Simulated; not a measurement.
# Ca2Sn2O6, RPBE: a self-consistent calculation at fixed positions

Program: an electronic-structure code (development build), plane waves with its own PAW datasets. The cell is a known structure type with other elements put in, at an estimated volume, with no exact symmetry. It was generated, and needn't be a real material.

## Input

Lengths are in Å, energies in eV and positions fractional. Keys for the starting density, mixing and convergence are left out.

```yaml
crystal:
  lattice:
    - [2.59212926, -1.82118471, -4.64879643]
    - [0.00876064, 3.02891046, -4.60394927]
    - [3.5017732, 1.77798757, 4.60784543]
  atoms:
    - { symbol: Ca, position: [0.368465, 0.40438, 0.111979] }
    - { symbol: Ca, position: [0.627983, 0.647692, 0.907061] }
    - { symbol: Sn, position: [0.139344, 0.150803, 0.446609] }
    - { symbol: Sn, position: [0.862862, 0.850434, 0.546115] }
    - { symbol: O, position: [0.538874, 0.968282, 0.697213] }
    - { symbol: O, position: [0.208491, 0.620642, 0.735112] }
    - { symbol: O, position: [0.940157, 0.215815, 0.694845] }
    - { symbol: O, position: [0.446847, 0.048156, 0.291145] }
    - { symbol: O, position: [0.7692, 0.427141, 0.277486] }
    - { symbol: O, position: [0.071647, 0.828374, 0.300118] }
kpoints:
  mp_grid: { grid: [4, 4, 4], shift: [0.0, 0.0, 0.5] }
magnetization:
  spin_polarized: false
scf:
  occupations: { method: methfessel_paxton, width: 0.0863 }
  lower_state_search: "off"
hamiltonian:
  pseudopotentials: { kind: paw }
  xc: rpbe
basis:
  ecutwfc: 420
```

## Result

- Free energy: -19127.1662 eV per cell, -1912.7166 eV per atom (its zero depends on the PAW datasets)
- Energy extrapolated to zero smearing: -19127.1662 eV per cell
- Valence electrons: 84
- k-points at the start of the run: 32
- Spin: not polarised

Electrons near each atom are the smooth valence density's integral over a sphere (radii in Å: Ca 1.40, Sn 1.40, O 0.95). The spheres may overlap, only waves up to 11 Å⁻¹ are summed, and the values aren't ionic charges.

| Atom | Electrons |
|---|---|
| Ca 1 | 8.72 |
| Ca 2 | 8.60 |
| Sn 3 | 13.33 |
| Sn 4 | 12.84 |
| O 5 | 5.73 |
| O 6 | 5.78 |
| O 7 | 5.79 |
| O 8 | 5.72 |
| O 9 | 5.75 |
| O 10 | 5.95 |

Long-wave Fourier components of the smooth valence density, as its integral over the cell times exp(-iG·r), in electrons:

| h k l | d, Å | Re | Im |
|---|---|---|---|
| 0 0 1 | 5.114 | -16.9 | -1.31 |
| 1 0 0 | 4.630 | 4.99 | -0.93 |
| 1 1 -1 | 4.621 | 5.25 | 1.84 |
| 0 1 0 | 4.493 | 7.25 | 1.93 |
| 1 1 0 | 4.090 | -3.92 | -1.50 |
| 0 1 -1 | 4.064 | -12.1 | 1.28 |
| 1 0 -1 | 4.051 | -12.8 | -1.07 |
| 1 0 1 | 3.031 | -22.5 | 0.71 |
| 1 1 -2 | 3.010 | -22.6 | 0.66 |
| 0 1 1 | 2.949 | -25.3 | 2.20 |
| 2 1 -1 | 2.813 | 11.9 | -0.24 |
| 1 2 -1 | 2.754 | 16.5 | -0.64 |
| 1 -1 0 | 2.746 | 11.3 | -0.36 |
| 0 1 -2 | 2.599 | 4.66 | -0.12 |

This state isn't known to be the ground state.
